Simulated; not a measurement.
# Te3Br4Cd6, r2SCAN: a self-consistent calculation at fixed positions

Program: an electronic-structure code (development build), plane waves with its own PAW datasets. The cell is a crystal's, with a point defect. It was generated, and needn't be a real material.

## Input

Lengths are in Å, energies in eV and positions fractional. Keys for the starting density, mixing and convergence are left out.

```yaml
crystal:
  lattice:
    - [-4.777732, 4.757942, 4.739619]
    - [4.842601, -4.675091, 4.721636]
    - [4.638647, 4.536006, -4.656768]
  atoms:
    - { symbol: Te, position: [0.541107, 0.546004, 0.540281] }
    - { symbol: Te, position: [0.497137, 0.995263, 0.940059] }
    - { symbol: Te, position: [0.952197, 0.503317, 0.992506] }
    - { symbol: Br, position: [0.037452, 0.03588, 0.041642] }
    - { symbol: Br, position: [0.497242, 0.997883, 0.466918] }
    - { symbol: Br, position: [0.449839, 0.488453, 0.987994] }
    - { symbol: Br, position: [0.00371, 0.462199, 0.50486] }
    - { symbol: Cd, position: [0.245306, 0.549234, 0.306919] }
    - { symbol: Cd, position: [0.746852, 0.950205, 0.203335] }
    - { symbol: Cd, position: [0.302161, 0.25106, 0.559353] }
    - { symbol: Cd, position: [0.193457, 0.75416, 0.94163] }
    - { symbol: Cd, position: [0.552307, 0.309891, 0.24947] }
    - { symbol: Cd, position: [0.943183, 0.202154, 0.749284] }
kpoints:
  mp_grid: { grid: [3, 3, 3], shift: [0.0, 0.5, 0.0] }
magnetization:
  spin_polarized: false
scf:
  occupations: { method: fermi_dirac }
  lower_state_search: "off"
hamiltonian:
  pseudopotentials: { kind: paw }
  xc: r2scan
basis:
  ecutwfc: 500
```

## Result

- Free energy: -81771.0968 eV per cell, -6290.0844 eV per atom (its zero depends on the PAW datasets)
- Energy extrapolated to zero smearing: -81771.0935 eV per cell
- Valence electrons: 196
- k-points at the start of the run: 14
- Spin: not polarised

Electrons near each atom are the smooth valence density's integral over a sphere (radii in Å: Te 1.40, Br 1.40, Cd 1.40). The spheres may overlap, only waves up to 11 Å⁻¹ are summed, and the values aren't ionic charges.

| Atom | Electrons |
|---|---|
| Te 1 | 14.31 |
| Te 2 | 14.24 |
| Te 3 | 14.29 |
| Br 4 | 6.06 |
| Br 5 | 6.06 |
| Br 6 | 6.08 |
| Br 7 | 6.09 |
| Cd 8 | 18.78 |
| Cd 9 | 18.59 |
| Cd 10 | 18.56 |
| Cd 11 | 18.75 |
| Cd 12 | 18.71 |
| Cd 13 | 18.60 |

Long-wave Fourier components of the smooth valence density, as its integral over the cell times exp(-iG·r), in electrons:

| h k l | d, Å | Re | Im |
|---|---|---|---|
| 0 1 0 | 6.743 | -14.5 | -21.5 |
| 1 -1 0 | 6.735 | -14.0 | 21.0 |
| 1 0 0 | 6.688 | -13.6 | -17.9 |
| 1 0 -1 | 6.649 | 13.2 | -16.4 |
| 0 1 -1 | 6.569 | 13.6 | 20.2 |
| 0 0 1 | 6.537 | 12.3 | -13.9 |
| 1 -1 -1 | 4.739 | -43.3 | -3.24 |
| 1 1 -1 | 4.730 | -43.0 | 4.45 |
| 1 -1 1 | 4.645 | -41.6 | -9.21 |
| 1 -2 0 | 3.901 | 3.82 | 38.4 |
| 2 -1 -1 | 3.888 | -7.70 | 26.2 |
| 2 0 -1 | 3.876 | 30.8 | -30.9 |
| 1 1 0 | 3.873 | 5.47 | 28.2 |
| 2 -1 0 | 3.869 | -30.3 | 31.9 |

This state isn't known to be the ground state.
